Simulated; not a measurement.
# Ca4Bi2, a composed functional: a self-consistent calculation at fixed positions

Program: an electronic-structure code (development build), plane waves with its own PAW datasets. The cell matches entry 9008354 of the Crystallography Open Database, at 1.026 times its volume per atom.

## Input

Lengths are in Å, energies in eV and positions fractional. Keys for the starting density, mixing and convergence are left out.

```yaml
crystal:
  lattice:
    - [0.0, 4.760908, 0.0]
    - [4.760908, 0.0, 0.0]
    - [2.380454, 2.380454, -8.341676]
  atoms:
    - { symbol: Ca, position: [0.5, 0.0, 0.0] }
    - { symbol: Ca, position: [0.0, 0.5, 0.0] }
    - { symbol: Ca, position: [0.334, 0.334, 0.332] }
    - { symbol: Ca, position: [0.666, 0.666, 0.668] }
    - { symbol: Bi, position: [0.14, 0.14, 0.72] }
    - { symbol: Bi, position: [0.86, 0.86, 0.28] }
kpoints:
  mp_grid: { grid: [4, 4, 2], shift: [0.5, 0.5, 0.0] }
magnetization:
  spin_polarized: false
scf:
  occupations: { method: cold, width: 0.0468 }
  lower_state_search: "off"
hamiltonian:
  pseudopotentials: { kind: paw }
  xc: { exchange: r2scan, correlation: pbesol }
basis:
  ecutwfc: 500
```

## Result

- Free energy: -32157.7619 eV per cell, -5359.6270 eV per atom (its zero depends on the PAW datasets)
- Energy extrapolated to zero smearing: -32157.7619 eV per cell
- Valence electrons: 70
- k-points at the start of the run: 12
- Spin: not polarised

Electrons near each atom are the smooth valence density's integral over a sphere (radii in Å: Ca 1.40, Bi 1.40). The spheres may overlap, only waves up to 11 Å⁻¹ are summed, and the values aren't ionic charges.

| Atom | Electrons |
|---|---|
| Ca 1 | 8.44 |
| Ca 2 | 8.44 |
| Ca 3 | 8.35 |
| Ca 4 | 8.35 |
| Bi 5 | 13.06 |
| Bi 6 | 13.06 |

Long-wave Fourier components of the smooth valence density, as its integral over the cell times exp(-iG·r), in electrons:

| h k l | d, Å | Re | Im |
|---|---|---|---|
| 0 0 1 | 8.342 | 4.09 | 0.00 |
| 0 1 0 | 4.578 | 6.82 | 0.00 |
| 0 1 1 | 4.578 | 6.82 | 0.00 |
| 1 0 0 | 4.578 | 6.82 | 0.00 |
| 1 0 1 | 4.578 | 6.82 | 0.00 |
| 0 0 2 | 4.171 | -12.9 | 0.00 |
| 0 1 2 | 3.617 | -4.20 | 0.00 |
| 0 1 -1 | 3.617 | -4.20 | 0.00 |
| 1 0 2 | 3.617 | -4.20 | 0.00 |
| 1 0 -1 | 3.617 | -4.20 | 0.00 |
| 1 1 1 | 3.366 | 18.1 | 0.00 |
| 1 -1 0 | 3.366 | 18.1 | 0.00 |
| 1 1 0 | 3.122 | -20.1 | 0.00 |
| 1 1 2 | 3.122 | -20.1 | 0.00 |

This state isn't known to be the ground state.
